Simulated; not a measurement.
# Pt4Nb2, a composed functional: a self-consistent calculation at fixed positions

Program: an electronic-structure code (development build), plane waves with its own PAW datasets. The cell is a known structure type with other elements put in, at an estimated volume. It was generated, and needn't be a real material.

## Input

Lengths are in Å, energies in eV and positions fractional. Keys for the starting density, mixing and convergence are left out.

```yaml
crystal:
  lattice:
    - [5.299062, 0.0, 0.0]
    - [0.0, 5.299062, 0.0]
    - [0.0, 0.0, 3.569117]
  atoms:
    - { symbol: Pt, position: [0.305, 0.305, 0.0] }
    - { symbol: Pt, position: [0.195, 0.805, 0.5] }
    - { symbol: Pt, position: [0.695, 0.695, 0.0] }
    - { symbol: Pt, position: [0.805, 0.195, 0.5] }
    - { symbol: Nb, position: [0.0, 0.0, 0.0] }
    - { symbol: Nb, position: [0.5, 0.5, 0.5] }
kpoints:
  mp_grid: { grid: [2, 2, 4], shift: [0, 0, 0] }
magnetization:
  spin_polarized: false
scf:
  occupations: { method: fermi_dirac }
hamiltonian:
  pseudopotentials: { kind: paw }
  xc:
    exchange: pbe
    correlation: pbe
    exx: { coeff: 0.467, omega: 0.12 }
basis:
  ecutwfc: 420
```

## Result

The hybrid ran on the mesh above. Its free energy and density were then corrected to a 4×4×5 mesh, by adding the change that a PBE run showed between the two meshes.

- Free energy: -59211.8651 eV per cell, -9868.6442 eV per atom (its zero depends on the PAW datasets)
- Valence electrons: 98
- k-points at the start of the run: 9
- Spin: not polarised

Electrons near each atom are the smooth valence density's integral over a sphere (radii in Å: Pt 1.40, Nb 1.40). The spheres may overlap, only waves up to 11 Å⁻¹ are summed, and the values aren't ionic charges.

| Atom | Electrons |
|---|---|
| Pt 1 | 17.67 |
| Pt 2 | 17.67 |
| Pt 3 | 17.67 |
| Pt 4 | 17.67 |
| Nb 5 | 12.79 |
| Nb 6 | 12.79 |

Long-wave Fourier components of the smooth valence density, as the integral over the cell of the density times exp(-iG·r), in electrons:

| h k l | d, Å | Re | Im |
|---|---|---|---|
| 1 1 0 | 3.747 | 22.4 | 0.00 |
| 1 -1 0 | 3.747 | 22.4 | 0.00 |
| 0 1 1 | 2.960 | -1.39 | 0.00 |
| 0 1 -1 | 2.960 | -1.39 | 0.00 |
| 1 0 1 | 2.960 | -1.39 | 0.00 |
| 1 0 -1 | 2.960 | -1.39 | 0.00 |
| 0 2 0 | 2.650 | -17.7 | 0.00 |
| 2 0 0 | 2.650 | -17.7 | 0.00 |
| 1 1 1 | 2.584 | -33.0 | 0.00 |
| 1 1 -1 | 2.584 | -33.0 | 0.00 |
| 1 -1 1 | 2.584 | 33.0 | 0.00 |
| 1 -1 -1 | 2.584 | 33.0 | 0.00 |
| 1 2 0 | 2.370 | 20.1 | 0.00 |
| 1 -2 0 | 2.370 | -20.1 | 0.00 |

This state isn't known to be the ground state.
